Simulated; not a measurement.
# TlInS2, PBE: a self-consistent calculation at fixed positions

Program: an electronic-structure code (development build), plane waves with its own PAW datasets. The cell is a crystal's, with a point defect. It was generated, and needn't be a real material.

## Input

Lengths are in Å, energies in eV and positions fractional. Keys for the starting density, mixing and convergence are left out.

```yaml
crystal:
  lattice:
    - [-0.076133, -1.879964, 3.25968]
    - [0.981223, -1.862036, -3.409006]
    - [7.708988, 0.074235, -0.1352]
  atoms:
    - { symbol: Tl, position: [0.519694, 0.96403, 0.479783] }
    - { symbol: In, position: [0.903619, 0.917415, 0.004126] }
    - { symbol: S, position: [0.76496, 0.529945, 0.674225] }
    - { symbol: S, position: [0.182184, 0.45712, 0.351142] }
kpoints:
  mp_grid: { grid: [6, 5, 3], shift: [0.5, 0.0, 0.5] }
magnetization:
  spin_polarized: false
scf:
  occupations: { method: fermi_dirac }
  lower_state_search: "off"
hamiltonian:
  pseudopotentials: { kind: paw }
  xc: pbe
basis:
  ecutwfc: 420
```

## Result

- Free energy: -18844.5846 eV per cell, -4711.1462 eV per atom (its zero depends on the PAW datasets)
- Energy extrapolated to zero smearing: -18844.5787 eV per cell
- Valence electrons: 38
- k-points at the start of the run: 45
- Spin: not polarised

Electrons near each atom are the smooth valence density's integral over a sphere (radii in Å: Tl 1.40, In 1.40, S 1.32). The spheres may overlap, only waves up to 11 Å⁻¹ are summed, and the values aren't ionic charges.

| Atom | Electrons |
|---|---|
| Tl 1 | 11.63 |
| In 2 | 11.22 |
| S 3 | 5.31 |
| S 4 | 5.63 |

Long-wave Fourier components of the smooth valence density, as the integral over the cell of the density times exp(-iG·r), in electrons:

| h k l | d, Å | Re | Im |
|---|---|---|---|
| 0 0 1 | 7.411 | -5.33 | -1.25 |
| 0 0 2 | 3.706 | 13.7 | 2.07 |
| 0 1 1 | 3.392 | 2.11 | 1.20 |
| 1 -1 0 | 3.323 | 0.81 | 3.25 |
| 0 1 0 | 3.316 | 8.38 | 5.50 |
| 1 -1 -1 | 3.234 | 9.65 | -3.50 |
| 1 0 0 | 3.219 | 0.77 | 5.66 |
| 1 0 1 | 3.077 | 8.21 | 3.78 |
| 0 1 2 | 2.895 | 15.6 | 5.90 |
| 1 -1 1 | 2.864 | 17.8 | -0.78 |
| 1 0 -1 | 2.842 | 15.3 | 3.48 |
| 0 1 -1 | 2.759 | 2.93 | 3.37 |
| 1 -1 -2 | 2.701 | 5.53 | 5.56 |
| 1 0 2 | 2.572 | 2.75 | 2.72 |

This state isn't known to be the ground state.
